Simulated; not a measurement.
# Cl12Si4, a composed functional: a self-consistent calculation at fixed positions

Program: an electronic-structure code (development build), plane waves with its own PAW datasets. The cell is a slab in vacuum. It was generated, and needn't be a real material.

## Input

Lengths are in Å, energies in eV and positions fractional. Keys for the starting density, mixing and convergence are left out.

```yaml
crystal:
  lattice:
    - [6.639051, 0.0, 0.0]
    - [0.252877, -9.564567, 0.0]
    - [0.0, 0.0, 22.14136606]
  atoms:
    - { symbol: Cl, position: [0.901678, 0.607228, 0.46170824] }
    - { symbol: Cl, position: [0.402557, 0.137934, 0.61187478] }
    - { symbol: Cl, position: [0.611448, 0.853719, 0.38389682] }
    - { symbol: Cl, position: [0.163548, 0.368826, 0.53879403] }
    - { symbol: Cl, position: [0.498869, 0.194102, 0.46440551] }
    - { symbol: Cl, position: [0.980003, 0.701645, 0.61610318] }
    - { symbol: Cl, position: [0.98497, 0.314769, 0.39000888] }
    - { symbol: Cl, position: [0.508917, 0.827635, 0.5388533] }
    - { symbol: Cl, position: [0.141058, 0.916307, 0.42871711] }
    - { symbol: Cl, position: [0.645609, 0.440784, 0.58013589] }
    - { symbol: Cl, position: [0.383691, 0.568277, 0.41806406] }
    - { symbol: Cl, position: [0.897718, 0.074752, 0.580655] }
    - { symbol: Si, position: [0.358869, 0.036841, 0.40734675] }
    - { symbol: Si, position: [0.890285, 0.5352, 0.5691116] }
    - { symbol: Si, position: [0.1225, 0.477508, 0.44887704] }
    - { symbol: Si, position: [0.639757, 0.965282, 0.6027641] }
kpoints:
  mp_grid: { grid: [3, 2, 1], shift: [0.5, 0.5, 0.0] }
magnetization:
  spin_polarized: false
scf:
  occupations: { method: fermi_dirac, width: 0.0231 }
  lower_state_search: "off"
hamiltonian:
  pseudopotentials: { kind: paw }
  xc:
    exchange: { pbe: { weight: 1.0, kappa: 0.789, mu: 0.1461 } }
    correlation: lda
efield:
  axis: 3
  dipole_correction: true
basis:
  ecutwfc: 420
```

## Result

- Free energy: -15536.2438 eV per cell, -971.0152 eV per atom (its zero depends on the PAW datasets)
- Energy extrapolated to zero smearing: -15536.2235 eV per cell
- Valence electrons: 100
- k-points at the start of the run: 3
- Spin: not polarised

Electrons near each atom are the smooth valence density's integral over a sphere (radii in Å: Cl 1.28, Si 1.40). The spheres may overlap, only waves up to 11 Å⁻¹ are summed, and the values aren't ionic charges.

| Atom | Electrons |
|---|---|
| Cl 1 | 6.41 |
| Cl 2 | 6.21 |
| Cl 3 | 6.15 |
| Cl 4 | 6.21 |
| Cl 5 | 6.22 |
| Cl 6 | 6.28 |
| Cl 7 | 6.15 |
| Cl 8 | 6.26 |
| Cl 9 | 6.36 |
| Cl 10 | 6.37 |
| Cl 11 | 6.22 |
| Cl 12 | 6.27 |
| Si 13 | 3.58 |
| Si 14 | 4.07 |
| Si 15 | 4.06 |
| Si 16 | 3.49 |

Long-wave Fourier components of the smooth valence density, as its integral over the cell times exp(-iG·r), in electrons:

| h k l | d, Å | Re | Im |
|---|---|---|---|
| 0 0 1 | 22.141 | -85.6 | 1.10 |
| 0 0 2 | 11.071 | 49.4 | -1.41 |
| 0 1 0 | 9.565 | -0.59 | 0.21 |
| 0 1 1 | 8.780 | 4.07 | 1.30 |
| 0 1 -1 | 8.780 | -0.16 | -0.86 |
| 0 0 3 | 7.380 | -8.33 | 0.71 |
| 0 1 2 | 7.237 | -8.81 | -2.81 |
| 0 1 -2 | 7.237 | -1.19 | 0.54 |
| 1 0 0 | 6.637 | -0.91 | -0.03 |
| 1 0 1 | 6.357 | -4.38 | 1.52 |
| 1 0 -1 | 6.357 | 6.07 | -0.12 |
| 0 1 3 | 5.843 | 12.0 | 3.30 |
| 0 1 -3 | 5.843 | 2.72 | 0.17 |
| 1 0 2 | 5.692 | 8.44 | -3.15 |

This state isn't known to be the ground state.
